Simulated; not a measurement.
# Sc3Lu3Pb3, HSE06: a self-consistent calculation at fixed positions

Program: an electronic-structure code (development build), plane waves with its own PAW datasets. The cell is a known structure type with other elements put in, then strained and with its atoms displaced. It was generated, and needn't be a real material.

## Input

Lengths are in Å, energies in eV and positions fractional. Keys for the starting density, mixing and convergence are left out.

```yaml
crystal:
  lattice:
    - [2.64928, 4.557338, -0.001043]
    - [-2.629812, 4.546098, 0.014071]
    - [-0.033562, 0.016702, 11.713855]
  atoms:
    - { symbol: Sc, position: [0.002807, 0.002726, 0.34562] }
    - { symbol: Sc, position: [0.034146, 0.97759, 0.664985] }
    - { symbol: Sc, position: [0.95734, 0.050301, 0.003824] }
    - { symbol: Lu, position: [0.320028, 0.34375, 0.18171] }
    - { symbol: Lu, position: [0.365361, 0.305963, 0.8089] }
    - { symbol: Lu, position: [0.688592, 0.693359, 0.500432] }
    - { symbol: Pb, position: [0.713374, 0.673534, 0.172451] }
    - { symbol: Pb, position: [0.711807, 0.669246, 0.865862] }
    - { symbol: Pb, position: [0.302051, 0.279792, 0.49451] }
kpoints:
  mp_grid: { grid: [2, 2, 1], shift: [0, 0, 0] }
magnetization:
  spin_polarized: false
scf:
  occupations: { method: methfessel_paxton, width: 0.035 }
hamiltonian:
  pseudopotentials: { kind: paw }
  xc: hse06
basis:
  ecutwfc: 420
```

## Result

The hybrid ran on the mesh above. Its free energy and density were then corrected to a 4×4×2 mesh, by adding the change that a PBE run showed between the two meshes.

- Free energy: -86333.9549 eV per cell, -9592.6617 eV per atom (its zero depends on the PAW datasets)
- Valence electrons: 150
- k-points at the start of the run: 4
- Spin: not polarised

Electrons near each atom are the smooth valence density's integral over a sphere (radii in Å: Sc 1.40, Lu 1.40, Pb 1.40). The spheres may overlap, only waves up to 11 Å⁻¹ are summed, and the values aren't ionic charges.

| Atom | Electrons |
|---|---|
| Sc 1 | 9.20 |
| Sc 2 | 9.20 |
| Sc 3 | 9.15 |
| Lu 4 | 22.75 |
| Lu 5 | 22.71 |
| Lu 6 | 22.82 |
| Pb 7 | 12.15 |
| Pb 8 | 12.10 |
| Pb 9 | 12.21 |

Long-wave Fourier components of the smooth valence density, as its integral over the cell times exp(-iG·r), in electrons:

| h k l | d, Å | Re | Im |
|---|---|---|---|
| 0 0 1 | 11.714 | -4.37 | -1.54 |
| 0 0 2 | 5.857 | -3.44 | 0.89 |
| 1 0 0 | 4.575 | -14.3 | -4.23 |
| 0 1 0 | 4.558 | -13.4 | -10.6 |
| 1 1 0 | 4.552 | -35.9 | 11.9 |
| 1 0 -1 | 4.267 | -0.97 | -3.69 |
| 0 1 1 | 4.257 | -2.52 | -11.6 |
| 1 0 1 | 4.257 | -1.31 | -12.5 |
| 1 1 1 | 4.247 | 5.70 | 16.8 |
| 0 1 -1 | 4.239 | -6.88 | -20.1 |
| 1 1 -1 | 4.239 | 7.79 | 12.6 |
| 0 0 3 | 3.905 | -60.0 | 0.44 |
| 1 0 -2 | 3.612 | 12.1 | 29.9 |
| 0 1 2 | 3.608 | 7.53 | 26.7 |

This state isn't known to be the ground state.
